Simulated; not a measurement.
# F12Nd4V4, PBE: a self-consistent calculation at fixed positions

Program: an electronic-structure code (development build), plane waves with its own PAW datasets. The cell is a slab in vacuum. It was generated, and needn't be a real material.

## Input

Lengths are in Å, energies in eV and positions fractional. Keys for the starting density, mixing and convergence are left out.

```yaml
crystal:
  lattice:
    - [5.380184, 0.0, 0.0]
    - [2.584951, 4.563849, 0.0]
    - [0.0, 0.0, 20.596427]
  atoms:
    - { symbol: F, position: [0.063064, 0.01539, 0.199468] }
    - { symbol: F, position: [0.38772, 0.244645, 0.394036] }
    - { symbol: F, position: [0.412, 0.877315, 0.066943] }
    - { symbol: F, position: [0.696039, 0.161589, 0.287108] }
    - { symbol: F, position: [0.870196, 0.395364, 0.09314] }
    - { symbol: F, position: [0.195991, 0.575179, 0.309781] }
    - { symbol: F, position: [0.359668, 0.436238, 0.08714] }
    - { symbol: F, position: [0.702718, 0.695037, 0.290367] }
    - { symbol: F, position: [0.000628, 0.500832, 0.197308] }
    - { symbol: F, position: [0.320785, 0.816976, 0.407465] }
    - { symbol: F, position: [0.551566, 0.00795, 0.181167] }
    - { symbol: F, position: [0.86251, 0.325402, 0.38949] }
    - { symbol: Nd, position: [0.535415, 0.532221, 0.183851] }
    - { symbol: Nd, position: [0.857769, 0.822837, 0.406536] }
    - { symbol: Nd, position: [0.890928, 0.861365, 0.076871] }
    - { symbol: Nd, position: [0.200303, 0.174833, 0.289784] }
    - { symbol: V, position: [0.208004, 0.23571, 0.142194] }
    - { symbol: V, position: [0.556914, 0.442019, 0.353725] }
    - { symbol: V, position: [0.545304, 0.517473, 0.024514] }
    - { symbol: V, position: [0.826977, 0.84347, 0.243877] }
kpoints:
  mp_grid: { grid: [4, 4, 1], shift: [0.0, 0.5, 0.0] }
magnetization:
  spin_polarized: false
scf:
  occupations: { method: fermi_dirac }
  lower_state_search: "off"
hamiltonian:
  pseudopotentials: { kind: paw }
  xc: pbe
basis:
  ecutwfc: 420
```

## Result

- Free energy: -50663.2067 eV per cell, -2533.1603 eV per atom (its zero depends on the PAW datasets)
- Energy extrapolated to zero smearing: -50661.9376 eV per cell
- Valence electrons: 192
- k-points at the start of the run: 8
- Spin: not polarised

Electrons near each atom are the smooth valence density's integral over a sphere (radii in Å: F 0.96, Nd 1.40, V 1.40). The spheres may overlap, only waves up to 11 Å⁻¹ are summed, and the values aren't ionic charges.

| Atom | Electrons |
|---|---|
| F 1 | 6.79 |
| F 2 | 6.78 |
| F 3 | 6.76 |
| F 4 | 6.93 |
| F 5 | 6.81 |
| F 6 | 6.84 |
| F 7 | 6.86 |
| F 8 | 7.00 |
| F 9 | 6.97 |
| F 10 | 6.71 |
| F 11 | 6.89 |
| F 12 | 6.91 |
| Nd 13 | 11.84 |
| Nd 14 | 11.63 |
| Nd 15 | 11.68 |
| Nd 16 | 11.90 |
| V 17 | 14.00 |
| V 18 | 14.31 |
| V 19 | 12.70 |
| V 20 | 15.40 |

Long-wave Fourier components of the smooth valence density, as its integral over the cell times exp(-iG·r), in electrons:

| h k l | d, Å | Re | Im |
|---|---|---|---|
| 0 0 1 | 20.596 | 19.3 | -137 |
| 0 0 2 | 10.298 | -30.7 | -7.05 |
| 0 0 3 | 6.865 | 15.1 | -29.9 |
| 0 0 4 | 5.149 | -21.0 | -10.8 |
| 1 0 0 | 4.681 | -9.30 | 9.13 |
| 1 1 0 | 4.588 | -1.63 | 3.75 |
| 1 0 1 | 4.565 | 1.16 | -1.68 |
| 1 0 -1 | 4.565 | -11.3 | -3.49 |
| 0 1 0 | 4.564 | -12.3 | -0.42 |
| 1 1 1 | 4.478 | 5.29 | 1.09 |
| 1 1 -1 | 4.478 | -4.20 | -16.2 |
| 0 1 1 | 4.456 | -11.2 | 5.48 |
| 0 1 -1 | 4.456 | -3.05 | -3.49 |
| 1 0 2 | 4.262 | -17.9 | -7.37 |

This state isn't known to be the ground state.
